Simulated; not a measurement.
# Fe9Gd3, r2SCAN: a self-consistent calculation at fixed positions

Program: an electronic-structure code (development build), plane waves with its own PAW datasets. The cell is strained, with displaced atoms. It was generated, and needn't be a real material.

## Input

Lengths are in Å, energies in eV and positions fractional. Keys for the starting density, mixing and convergence are left out.

```yaml
crystal:
  lattice:
    - [5.082423, 0.004048, -0.00164]
    - [-2.542657, 1.469355, 8.119111]
    - [2.537706, -4.405896, -0.001945]
  atoms:
    - { symbol: Fe, position: [0.595339, 0.245096, 0.598716] }
    - { symbol: Fe, position: [0.600099, 0.245322, 0.066106] }
    - { symbol: Fe, position: [0.056058, 0.243071, 0.59135] }
    - { symbol: Fe, position: [0.374271, 0.752779, 0.417668] }
    - { symbol: Fe, position: [0.941947, 0.755148, 0.383978] }
    - { symbol: Fe, position: [0.390245, 0.747503, 0.933235] }
    - { symbol: Fe, position: [0.316609, 0.995695, 0.325845] }
    - { symbol: Fe, position: [0.655848, 0.006711, 0.67413] }
    - { symbol: Gd, position: [0.990866, 0.000798, 0.993542] }
    - { symbol: Fe, position: [0.508566, 0.501434, 0.484899] }
    - { symbol: Gd, position: [0.135569, 0.417253, 0.126655] }
    - { symbol: Gd, position: [0.854078, 0.583821, 0.875283] }
kpoints:
  mp_grid: { grid: [4, 3, 4], shift: [0.0, 0.0, 0.0] }
magnetization:
  spin_polarized: false
scf:
  occupations: { method: gaussian, width: 0.1397 }
  lower_state_search: standard
hamiltonian:
  pseudopotentials: { kind: paw }
  xc: r2scan
basis:
  ecutwfc: 500
```

## Result

- Free energy: -68377.9767 eV per cell, -5698.1647 eV per atom (its zero depends on the PAW datasets)
- Energy extrapolated to zero smearing: -68377.8099 eV per cell
- Valence electrons: 198
- k-points at the start of the run: 26
- Spin: not polarised

Electrons near each atom are the smooth valence density's integral over a sphere (radii in Å: Fe 1.40, Gd 1.40). The spheres may overlap, only waves up to 11 Å⁻¹ are summed, and the values aren't ionic charges.

| Atom | Electrons |
|---|---|
| Fe 1 | 15.92 |
| Fe 2 | 15.95 |
| Fe 3 | 15.93 |
| Fe 4 | 15.91 |
| Fe 5 | 16.00 |
| Fe 6 | 15.94 |
| Fe 7 | 15.87 |
| Fe 8 | 15.86 |
| Gd 9 | 15.91 |
| Fe 10 | 15.75 |
| Gd 11 | 16.04 |
| Gd 12 | 16.06 |

Long-wave Fourier components of the smooth valence density, as the integral over the cell of the density times exp(-iG·r), in electrons:

| h k l | d, Å | Re | Im |
|---|---|---|---|
| 0 1 0 | 8.118 | 5.19 | -0.06 |
| 0 0 1 | 4.337 | -12.7 | -1.29 |
| 1 0 0 | 4.335 | -12.6 | -1.54 |
| 1 -1 1 | 4.331 | -19.6 | -1.24 |
| 0 1 -1 | 4.145 | -14.2 | -1.33 |
| 1 -1 0 | 4.144 | -15.1 | -2.89 |
| 1 0 1 | 4.137 | -9.71 | -0.75 |
| 0 2 0 | 4.059 | -13.4 | -2.70 |
| 0 1 1 | 3.570 | 7.99 | 2.18 |
| 1 1 0 | 3.569 | 13.6 | 0.58 |
| 1 -2 1 | 3.568 | 7.00 | 0.55 |
| 0 2 -1 | 3.269 | -3.45 | 0.12 |
| 1 -2 0 | 3.268 | -7.09 | 0.85 |
| 1 1 1 | 3.264 | -5.87 | 1.13 |

This state isn't known to be the ground state. Spin polarisation was switched off, and a magnetic state may lie much lower.
